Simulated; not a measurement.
# LuFe2O4, r2SCAN: a self-consistent calculation at fixed positions

Program: an electronic-structure code (development build), plane waves with its own PAW datasets. The cell is a slab in vacuum. It was generated, and needn't be a real material.

## Input

Lengths are in Å, energies in eV and positions fractional. Keys for the starting density, mixing and convergence are left out.

```yaml
crystal:
  lattice:
    - [3.459305, 0.0, 0.0]
    - [-1.711852, 2.976595, 0.0]
    - [0.0, 0.0, 23.91730987]
  atoms:
    - { symbol: Lu, position: [0.825256, 0.174577, 0.49925963], spin: 0.0 }
    - { symbol: Fe, position: [0.147266, 0.837043, 0.37209574], spin: 4.0 }
    - { symbol: Fe, position: [0.477351, 0.54532, 0.61899413], spin: -4.0 }
    - { symbol: O, position: [0.835355, 0.127568, 0.64460886], spin: 0.0 }
    - { symbol: O, position: [0.850255, 0.168706, 0.35539114], spin: 0.0 }
    - { symbol: O, position: [0.203583, 0.83432, 0.45734091], spin: 0.0 }
    - { symbol: O, position: [0.425723, 0.458772, 0.55339269], spin: 0.0 }
kpoints:
  mp_grid: { grid: [6, 6, 1], shift: [0.5, 0.5, 0.0] }
magnetization:
  spin_polarized: true
scf:
  occupations: { method: fermi_dirac }
hamiltonian:
  pseudopotentials: { kind: paw }
  xc: r2scan
efield:
  axis: 3
  dipole_correction: true
  amplitude: 0.079
basis:
  ecutwfc: 500
```

## Result

- Free energy: -25992.6205 eV per cell, -3713.2315 eV per atom (its zero depends on the PAW datasets)
- Energy extrapolated to zero smearing: -25992.5709 eV per cell
- Valence electrons: 81
- k-points at the start of the run: 18
- Spin: collinear
- Total spin moment of the cell: about -0.4 μB

Electrons near each atom are the smooth valence density's integral over a sphere (radii in Å: Lu 1.40, Fe 1.40, O 0.95). The spheres may overlap, only waves up to 11 Å⁻¹ are summed, and the values aren't ionic charges. The spin moments are the program's own, from other spheres that don't overlap.

| Atom | Electrons | Spin moment, μB |
|---|---|---|
| Lu 1 | 23.00 | -0.01 |
| Fe 2 | 15.41 | 3.44 |
| Fe 3 | 16.59 | -3.16 |
| O 4 | 5.64 | -0.43 |
| O 5 | 5.66 | 0.30 |
| O 6 | 5.78 | 0.03 |
| O 7 | 5.96 | -0.13 |

Long-wave Fourier components of the smooth valence density, as its integral over the cell times exp(-iG·r), in electrons:

| h k l | d, Å | Re | Im |
|---|---|---|---|
| 0 0 1 | 23.917 | -66.2 | -0.37 |
| 0 0 2 | 11.959 | 31.5 | -0.38 |
| 0 0 3 | 7.972 | 0.79 | 2.08 |
| 0 0 4 | 5.979 | -12.3 | -3.30 |
| 0 0 5 | 4.784 | 0.13 | 2.45 |
| 0 0 6 | 3.986 | 22.7 | 0.77 |
| 0 0 7 | 3.417 | -38.6 | -4.86 |
| 1 0 0 | 2.999 | 5.78 | 5.91 |
| 0 0 8 | 2.990 | 37.5 | 7.48 |
| 1 -1 0 | 2.983 | -5.77 | 14.2 |
| 0 1 0 | 2.977 | 6.28 | -6.99 |
| 1 0 1 | 2.975 | -10.8 | -20.7 |
| 1 0 -1 | 2.975 | 1.05 | 7.96 |
| 1 -1 1 | 2.960 | -5.79 | -0.19 |

This state isn't known to be the ground state.
